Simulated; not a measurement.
# Na4Mg2Pb2, a composed functional: a self-consistent calculation at fixed positions

Program: an electronic-structure code (development build), plane waves with its own PAW datasets. The cell is strained, with displaced atoms. It was generated, and needn't be a real material.

## Input

Lengths are in Å, energies in eV and positions fractional. Keys for the starting density, mixing and convergence are left out.

```yaml
crystal:
  lattice:
    - [5.132507, -0.03876, 0.132346]
    - [-2.599821, 4.501604, -0.069203]
    - [0.263422, -0.006963, 10.413052]
  atoms:
    - { symbol: Na, position: [0.32115, 0.658064, 0.567537] }
    - { symbol: Na, position: [0.668781, 0.333292, 0.087247] }
    - { symbol: Na, position: [0.340663, 0.662391, 0.923951] }
    - { symbol: Na, position: [0.699361, 0.353923, 0.408814] }
    - { symbol: Mg, position: [0.965981, 0.99848, 0.254249] }
    - { symbol: Mg, position: [0.00243, 0.985194, 0.758542] }
    - { symbol: Pb, position: [0.337239, 0.682139, 0.242969] }
    - { symbol: Pb, position: [0.644646, 0.318087, 0.747774] }
kpoints:
  mp_grid: { grid: [4, 4, 2], shift: [0.5, 0.5, 0.5] }
magnetization:
  spin_polarized: false
scf:
  occupations: { method: fermi_dirac }
  lower_state_search: "off"
hamiltonian:
  pseudopotentials: { kind: paw }
  xc:
    exchange: { pbe: { weight: 1.0, kappa: 0.694, mu: 0.1815 } }
    correlation: pbesol
basis:
  ecutwfc: 420
```

## Result

- Free energy: -33481.7640 eV per cell, -4185.2205 eV per atom (its zero depends on the PAW datasets)
- Energy extrapolated to zero smearing: -33481.7506 eV per cell
- Valence electrons: 84
- k-points at the start of the run: 16
- Spin: not polarised

Electrons near each atom are the smooth valence density's integral over a sphere (radii in Å: Na 1.40, Mg 1.40, Pb 1.40). The spheres may overlap, only waves up to 11 Å⁻¹ are summed, and the values aren't ionic charges.

| Atom | Electrons |
|---|---|
| Na 1 | 8.23 |
| Na 2 | 8.24 |
| Na 3 | 8.24 |
| Na 4 | 8.26 |
| Mg 5 | 8.84 |
| Mg 6 | 8.83 |
| Pb 7 | 12.16 |
| Pb 8 | 12.12 |

Long-wave Fourier components of the smooth valence density, as its integral over the cell times exp(-iG·r), in electrons:

| h k l | d, Å | Re | Im |
|---|---|---|---|
| 0 0 1 | 10.403 | 0.57 | -1.64 |
| 0 0 2 | 5.201 | -23.0 | 0.77 |
| 0 1 0 | 4.482 | -8.76 | 1.08 |
| 1 -1 0 | 4.479 | -9.87 | 0.71 |
| 1 0 0 | 4.422 | -9.00 | 1.52 |
| 1 -1 1 | 4.183 | 8.20 | 2.54 |
| 1 0 1 | 4.135 | -3.35 | -1.15 |
| 0 1 -1 | 4.117 | -4.38 | -0.89 |
| 0 1 1 | 4.115 | 6.28 | 0.85 |
| 1 -1 -1 | 4.049 | -5.97 | -2.00 |
| 1 0 -1 | 4.007 | -0.27 | 0.38 |
| 1 -1 2 | 3.472 | -13.7 | 3.82 |
| 0 0 3 | 3.468 | -1.96 | -0.26 |
| 1 0 2 | 3.444 | -12.7 | -1.02 |

This state isn't known to be the ground state.
